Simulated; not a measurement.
# B2Fe2Cu, PBE: a self-consistent calculation at fixed positions

Program: an electronic-structure code (development build), plane waves with its own PAW datasets. The cell is a known structure type with other elements put in, then strained and with its atoms displaced. It was generated, and needn't be a real material.

## Input

Lengths are in Å, energies in eV and positions fractional. Keys for the starting density, mixing and convergence are left out.

```yaml
crystal:
  lattice:
    - [-0.004979, 3.389675, 0.019075]
    - [3.341024, -0.004979, -0.002467]
    - [1.671318, 1.666861, -4.523063]
  atoms:
    - { symbol: B, position: [0.36873, 0.465532, 0.176509] }
    - { symbol: B, position: [0.580947, 0.621675, 0.754683] }
    - { symbol: Fe, position: [0.711293, 0.167701, 0.522637] }
    - { symbol: Fe, position: [0.135498, 0.697786, 0.567642] }
    - { symbol: Cu, position: [0.94381, 0.923807, 0.034604] }
kpoints:
  mp_grid: { grid: [6, 6, 4], shift: [0.0, 0.5, 0.5] }
magnetization:
  spin_polarized: false
scf:
  occupations: { method: fermi_dirac }
  lower_state_search: "off"
hamiltonian:
  pseudopotentials: { kind: paw }
  xc: pbe
basis:
  ecutwfc: 420
```

## Result

- Free energy: -15895.0916 eV per cell, -3179.0183 eV per atom (its zero depends on the PAW datasets)
- Energy extrapolated to zero smearing: -15894.9894 eV per cell
- Valence electrons: 57
- k-points at the start of the run: 72
- Spin: not polarised

Electrons near each atom are the smooth valence density's integral over a sphere (radii in Å: B 1.15, Fe 1.40, Cu 1.40). The spheres may overlap, only waves up to 11 Å⁻¹ are summed, and the values aren't ionic charges.

| Atom | Electrons |
|---|---|
| B 1 | 2.63 |
| B 2 | 3.60 |
| Fe 3 | 16.53 |
| Fe 4 | 16.62 |
| Cu 5 | 18.50 |

Long-wave Fourier components of the smooth valence density, as its integral over the cell times exp(-iG·r), in electrons:

| h k l | d, Å | Re | Im |
|---|---|---|---|
| 0 0 1 | 4.531 | -8.66 | 4.23 |
| 1 0 0 | 3.187 | 16.6 | 7.47 |
| 1 0 1 | 3.163 | 10.3 | 0.65 |
| 0 1 1 | 3.136 | 6.88 | 3.14 |
| 0 1 0 | 3.133 | 12.7 | 8.53 |
| 1 -1 0 | 2.383 | -4.17 | -2.00 |
| 1 1 1 | 2.376 | -3.71 | -3.82 |
| 1 0 -1 | 2.268 | 6.13 | 1.93 |
| 0 0 2 | 2.266 | 25.2 | -15.5 |
| 1 0 2 | 2.243 | 12.1 | -0.71 |
| 0 1 2 | 2.242 | 20.0 | -0.42 |
| 0 1 -1 | 2.239 | 10.5 | 8.32 |
| 1 -1 -1 | 2.117 | 26.7 | 6.23 |
| 1 1 0 | 2.110 | 19.1 | 22.3 |

This state isn't known to be the ground state.
